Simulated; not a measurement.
# SbClBa2, a composed functional: a self-consistent calculation at fixed positions

Program: an electronic-structure code (development build), plane waves with its own PAW datasets. The cell is a known structure type with other elements put in, then strained and with its atoms displaced. It was generated, and needn't be a real material.

## Input

Lengths are in Å, energies in eV and positions fractional. Keys for the starting density, mixing and convergence are left out.

```yaml
crystal:
  lattice:
    - [2.349318, 4.03952, 0.026963]
    - [-2.3001, 4.011104, -0.000591]
    - [-2.271465, 1.352448, 7.378923]
  atoms:
    - { symbol: Sb, position: [0.525062, 0.909125, 0.597041] }
    - { symbol: Cl, position: [0.014721, 0.982995, 0.935135] }
    - { symbol: Ba, position: [0.21687, 0.470017, 0.712716] }
    - { symbol: Ba, position: [0.794498, 0.376808, 0.276518] }
kpoints:
  mp_grid: { grid: [5, 5, 3], shift: [0.5, 0.0, 0.0] }
magnetization:
  spin_polarized: false
scf:
  occupations: { method: fermi_dirac }
  lower_state_search: "off"
hamiltonian:
  pseudopotentials: { kind: paw }
  xc: { exchange: pbe, correlation: lda }
basis:
  ecutwfc: 420
```

## Result

- Free energy: -19670.3939 eV per cell, -4917.5985 eV per atom (its zero depends on the PAW datasets)
- Energy extrapolated to zero smearing: -19670.3888 eV per cell
- Valence electrons: 42
- k-points at the start of the run: 38
- Spin: not polarised

Electrons near each atom are the smooth valence density's integral over a sphere (radii in Å: Sb 1.40, Cl 1.28, Ba 1.40). The spheres may overlap, only waves up to 11 Å⁻¹ are summed, and the values aren't ionic charges.

| Atom | Electrons |
|---|---|
| Sb 1 | 13.56 |
| Cl 2 | 6.26 |
| Ba 3 | 7.68 |
| Ba 4 | 7.36 |

Long-wave Fourier components of the smooth valence density, as its integral over the cell times exp(-iG·r), in electrons:

| h k l | d, Å | Re | Im |
|---|---|---|---|
| 0 0 1 | 7.388 | -8.82 | 10.5 |
| 1 0 0 | 3.991 | -3.57 | 1.16 |
| 1 1 0 | 3.956 | -4.83 | -4.08 |
| 0 1 1 | 3.936 | -7.59 | 2.31 |
| 1 1 1 | 3.791 | 6.19 | -4.64 |
| 1 0 -1 | 3.785 | 3.98 | 3.08 |
| 0 1 0 | 3.775 | 5.33 | 1.92 |
| 0 0 2 | 3.694 | -1.81 | -7.14 |
| 1 0 1 | 3.290 | 18.2 | -5.48 |
| 1 1 -1 | 3.246 | 15.9 | 9.73 |
| 0 1 2 | 3.235 | 16.8 | 1.45 |
| 1 1 2 | 2.990 | -1.70 | 10.0 |
| 0 1 -1 | 2.982 | 2.88 | -7.77 |
| 1 0 -2 | 2.969 | -1.12 | -10.5 |

This state isn't known to be the ground state.
